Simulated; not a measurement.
# Sr2Au2Sb2, a composed functional: a self-consistent calculation at fixed positions

Program: an electronic-structure code (development build), plane waves with its own PAW datasets. The cell is a known structure type with other elements put in, then strained and with its atoms displaced. It was generated, and needn't be a real material.

## Input

Lengths are in Å, energies in eV and positions fractional. Keys for the starting density, mixing and convergence are left out.

```yaml
crystal:
  lattice:
    - [2.292619, 3.975394, 0.00998]
    - [-2.306608, 3.983471, 0.007651]
    - [0.004213, 0.01842, 8.318046]
  atoms:
    - { symbol: Sr, position: [0.307311, 0.323853, 0.23901] }
    - { symbol: Sr, position: [0.673632, 0.636885, 0.756768] }
    - { symbol: Au, position: [0.009035, 0.969288, 0.995701] }
    - { symbol: Au, position: [0.953387, 0.061907, 0.505735] }
    - { symbol: Sb, position: [0.339956, 0.336384, 0.756051] }
    - { symbol: Sb, position: [0.673534, 0.641476, 0.263442] }
kpoints:
  mp_grid: { grid: [3, 3, 1], shift: [0, 0, 0] }
magnetization:
  spin_polarized: false
scf:
  occupations: { method: fermi_dirac }
hamiltonian:
  pseudopotentials: { kind: paw }
  xc: { exchange: pbesol, correlation: pbesol, exx: { coeff: 0.102 } }
basis:
  ecutwfc: 420
```

## Result

The hybrid ran on the mesh above. Its free energy and density were then corrected to a 5×5×2 mesh, by adding the change that a PBEsol run showed between the two meshes.

- Free energy: -45878.6066 eV per cell, -7646.4344 eV per atom (its zero depends on the PAW datasets)
- Valence electrons: 88
- k-points at the start of the run: 5
- Spin: not polarised

Electrons near each atom are the smooth valence density's integral over a sphere (radii in Å: Sr 1.40, Au 1.40, Sb 1.40). The spheres may overlap, only waves up to 11 Å⁻¹ are summed, and the values aren't ionic charges.

| Atom | Electrons |
|---|---|
| Sr 1 | 8.42 |
| Sr 2 | 8.44 |
| Au 3 | 17.73 |
| Au 4 | 17.71 |
| Sb 5 | 13.33 |
| Sb 6 | 13.33 |

Long-wave Fourier components of the smooth valence density, as the integral over the cell of the density times exp(-iG·r), in electrons:

| h k l | d, Å | Re | Im |
|---|---|---|---|
| 0 0 1 | 8.318 | 0.35 | 1.17 |
| 0 0 2 | 4.159 | -5.64 | 2.11 |
| 0 1 0 | 3.988 | 8.20 | -4.39 |
| 1 1 0 | 3.979 | 12.9 | -0.89 |
| 1 0 0 | 3.976 | 12.3 | 3.49 |
| 0 1 1 | 3.598 | 8.25 | 7.33 |
| 1 1 1 | 3.596 | -9.35 | 6.37 |
| 0 1 -1 | 3.594 | -6.69 | 5.77 |
| 1 0 1 | 3.592 | 7.81 | -6.43 |
| 1 1 -1 | 3.584 | 8.88 | 2.25 |
| 1 0 -1 | 3.583 | -6.80 | -5.33 |
| 1 1 2 | 2.882 | 35.5 | 0.59 |
| 0 1 2 | 2.881 | 34.2 | -2.11 |
| 1 0 2 | 2.878 | 32.7 | 1.36 |

This state isn't known to be the ground state.
